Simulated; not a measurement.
# Se2PrCs, PBE: a self-consistent calculation at fixed positions

Program: an electronic-structure code (development build), plane waves with its own PAW datasets. The cell is a known structure type with other elements put in, then strained and with its atoms displaced. It was generated, and needn't be a real material.

## Input

Lengths are in Å, energies in eV and positions fractional. Keys for the starting density, mixing and convergence are left out.

```yaml
crystal:
  lattice:
    - [4.410319, -0.039516, -0.104391]
    - [-2.239381, 4.059337, 0.046636]
    - [-2.405686, 1.354654, 8.361343]
  atoms:
    - { symbol: Se, position: [0.188104, 0.742954, 0.711728] }
    - { symbol: Se, position: [0.774203, 0.235955, 0.303771] }
    - { symbol: Pr, position: [0.487916, 0.506397, 0.528053] }
    - { symbol: Cs, position: [0.033067, 0.03463, 0.011284] }
kpoints:
  mp_grid: { grid: [5, 5, 2], shift: [0.5, 0.5, 0.5] }
magnetization:
  spin_polarized: false
scf:
  occupations: { method: fermi_dirac }
  lower_state_search: "off"
hamiltonian:
  pseudopotentials: { kind: paw }
  xc: pbe
basis:
  ecutwfc: 420
```

## Result

- Free energy: -23549.3222 eV per cell, -5887.3305 eV per atom (its zero depends on the PAW datasets)
- Energy extrapolated to zero smearing: -23549.0523 eV per cell
- Valence electrons: 54
- k-points at the start of the run: 25
- Spin: not polarised

Electrons near each atom are the smooth valence density's integral over a sphere (radii in Å: Se 1.40, Pr 1.40, Cs 1.40). The spheres may overlap, only waves up to 11 Å⁻¹ are summed, and the values aren't ionic charges.

| Atom | Electrons |
|---|---|
| Se 1 | 15.07 |
| Se 2 | 14.98 |
| Pr 3 | 10.30 |
| Cs 4 | 6.70 |

Long-wave Fourier components of the smooth valence density, as its integral over the cell times exp(-iG·r), in electrons:

| h k l | d, Å | Re | Im |
|---|---|---|---|
| 0 0 1 | 8.304 | -12.3 | 1.82 |
| 0 0 2 | 4.152 | -9.45 | -1.30 |
| 0 1 0 | 3.989 | -2.52 | -0.65 |
| 1 -1 -1 | 3.874 | -2.70 | -1.79 |
| 0 1 1 | 3.838 | -12.8 | -3.29 |
| 1 0 0 | 3.771 | 3.73 | -0.66 |
| 1 0 -1 | 3.714 | -13.2 | -2.92 |
| 1 -1 0 | 3.678 | -12.3 | -0.35 |
| 0 1 -1 | 3.394 | 32.6 | 2.93 |
| 1 -1 -2 | 3.364 | 31.7 | 6.83 |
| 1 0 1 | 3.209 | 28.6 | -0.18 |
| 0 1 2 | 3.132 | 9.46 | 0.78 |
| 1 0 -2 | 3.105 | 4.46 | -1.22 |
| 1 -1 1 | 3.013 | 9.40 | 0.19 |

This state isn't known to be the ground state.
